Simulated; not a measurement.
# SnLi2Au, a composed functional: a self-consistent calculation at fixed positions

Program: an electronic-structure code (development build), plane waves with its own PAW datasets. The cell is a crystal's, with a point defect. It was generated, and needn't be a real material.

## Input

Lengths are in Å, energies in eV and positions fractional. Keys for the starting density, mixing and convergence are left out.

```yaml
crystal:
  lattice:
    - [-0.009619, 3.364884, 3.417337]
    - [3.285667, 0.138783, 3.268934]
    - [3.313943, 3.244758, 0.110506]
  atoms:
    - { symbol: Sn, position: [0.009961, 0.971826, 0.02354] }
    - { symbol: Li, position: [0.506091, 0.462028, 0.517552] }
    - { symbol: Au, position: [0.245793, 0.242929, 0.247624] }
    - { symbol: Li, position: [0.751892, 0.748654, 0.756544] }
kpoints:
  mp_grid: { grid: [3, 3, 3], shift: [0, 0, 0] }
magnetization:
  spin_polarized: false
scf:
  occupations: { method: fermi_dirac, width: 0.0792 }
hamiltonian:
  pseudopotentials: { kind: paw }
  xc:
    exchange: pbe
    correlation: pbe
    exx: { coeff: 0.445, omega: 0.226 }
basis:
  ecutwfc: 420
```

## Result

The hybrid ran on the mesh above. Its free energy and density were then corrected to a 5×5×5 mesh, by adding the change that a PBE run showed between the two meshes.

- Free energy: -19597.9468 eV per cell, -4899.4867 eV per atom (its zero depends on the PAW datasets)
- Valence electrons: 39
- k-points at the start of the run: 14
- Spin: not polarised

Electrons near each atom are the smooth valence density's integral over a sphere (radii in Å: Sn 1.40, Li 1.40, Au 1.40). The spheres may overlap, only waves up to 11 Å⁻¹ are summed, and the values aren't ionic charges.

| Atom | Electrons |
|---|---|
| Sn 1 | 12.28 |
| Li 2 | 2.70 |
| Au 3 | 17.93 |
| Li 4 | 2.71 |

Long-wave Fourier components of the smooth valence density, as the integral over the cell of the density times exp(-iG·r), in electrons:

| h k l | d, Å | Re | Im |
|---|---|---|---|
| 1 0 0 | 3.888 | 8.13 | -12.6 |
| 1 1 1 | 3.874 | 6.41 | 11.5 |
| 0 0 1 | 3.700 | 7.67 | -12.9 |
| 0 1 0 | 3.658 | 7.90 | -10.4 |
| 0 1 1 | 3.304 | -3.88 | -0.20 |
| 1 1 0 | 3.280 | -3.93 | 0.52 |
| 1 0 1 | 3.228 | -4.01 | -2.51 |
| 2 1 1 | 2.398 | 18.8 | 0.40 |
| 1 0 -1 | 2.342 | 18.4 | 0.81 |
| 1 1 2 | 2.316 | 18.0 | -0.41 |
| 1 2 1 | 2.314 | 17.9 | 2.47 |
| 1 -1 0 | 2.302 | 17.9 | -2.08 |
| 0 1 -1 | 2.215 | 16.9 | 2.74 |
| 2 1 0 | 2.027 | 3.11 | 5.67 |

This state isn't known to be the ground state.
